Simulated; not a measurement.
# I6Tl2Pb2, r2SCAN: a self-consistent calculation at fixed positions

Program: an electronic-structure code (development build), plane waves with its own PAW datasets. The cell matches entry 7221381 of the Crystallography Open Database, at 0.976 times its volume per atom.

## Input

Lengths are in Å, energies in eV and positions fractional. Keys for the starting density, mixing and convergence are left out.

```yaml
crystal:
  lattice:
    - [4.587038, 0.0, 0.0]
    - [2.293519, -7.381413, 0.0]
    - [0.0, 0.0, -11.759679]
  atoms:
    - { symbol: I, position: [0.9224, 0.1552, 0.75] }
    - { symbol: I, position: [0.0776, 0.8448, 0.25] }
    - { symbol: Tl, position: [0.2489, 0.5022, 0.75] }
    - { symbol: Tl, position: [0.7511, 0.4978, 0.25] }
    - { symbol: I, position: [0.6436, 0.7128, 0.9435] }
    - { symbol: I, position: [0.3564, 0.2872, 0.4435] }
    - { symbol: I, position: [0.3564, 0.2872, 0.0565] }
    - { symbol: I, position: [0.6436, 0.7128, 0.5565] }
    - { symbol: Pb, position: [0.0, 0.0, 0.0] }
    - { symbol: Pb, position: [0.0, 0.0, 0.5] }
kpoints:
  mp_grid: { grid: [4, 3, 2], shift: [0.5, 0.5, 0.0] }
magnetization:
  spin_polarized: false
scf:
  occupations: { method: fermi_dirac, width: 0.0451 }
  lower_state_search: "off"
hamiltonian:
  pseudopotentials: { kind: paw }
  xc: r2scan
basis:
  ecutwfc: 500
```

## Result

- Free energy: -91934.5918 eV per cell, -9193.4592 eV per atom (its zero depends on the PAW datasets)
- Energy extrapolated to zero smearing: -91934.5918 eV per cell
- Valence electrons: 156
- k-points at the start of the run: 12
- Spin: not polarised

Electrons near each atom are the smooth valence density's integral over a sphere (radii in Å: I 1.40, Tl 1.40, Pb 1.40). The spheres may overlap, only waves up to 11 Å⁻¹ are summed, and the values aren't ionic charges.

| Atom | Electrons |
|---|---|
| I 1 | 15.12 |
| I 2 | 15.12 |
| Tl 3 | 11.14 |
| Tl 4 | 11.14 |
| I 5 | 15.10 |
| I 6 | 15.10 |
| I 7 | 15.10 |
| I 8 | 15.10 |
| Pb 9 | 11.83 |
| Pb 10 | 11.83 |

Long-wave Fourier components of the smooth valence density, as its integral over the cell times exp(-iG·r), in electrons:

| h k l | d, Å | Re | Im |
|---|---|---|---|
| 0 1 0 | 7.381 | 4.68 | 0.00 |
| 0 1 1 | 6.252 | 4.20 | 0.00 |
| 0 1 -1 | 6.252 | -4.20 | 0.00 |
| 0 0 2 | 5.880 | 16.5 | 0.00 |
| 0 1 2 | 4.599 | 15.1 | 0.00 |
| 0 1 -2 | 4.599 | 15.1 | 0.00 |
| 1 0 0 | 4.380 | 10.6 | 0.00 |
| 1 1 0 | 4.380 | 10.6 | 0.00 |
| 1 0 1 | 4.105 | -7.70 | 0.00 |
| 1 0 -1 | 4.105 | 7.70 | 0.00 |
| 1 1 1 | 4.105 | 7.70 | 0.00 |
| 1 1 -1 | 4.105 | -7.70 | 0.00 |
| 0 2 0 | 3.691 | -16.7 | 0.00 |
| 0 2 1 | 3.521 | 28.9 | 0.00 |

This state isn't known to be the ground state.
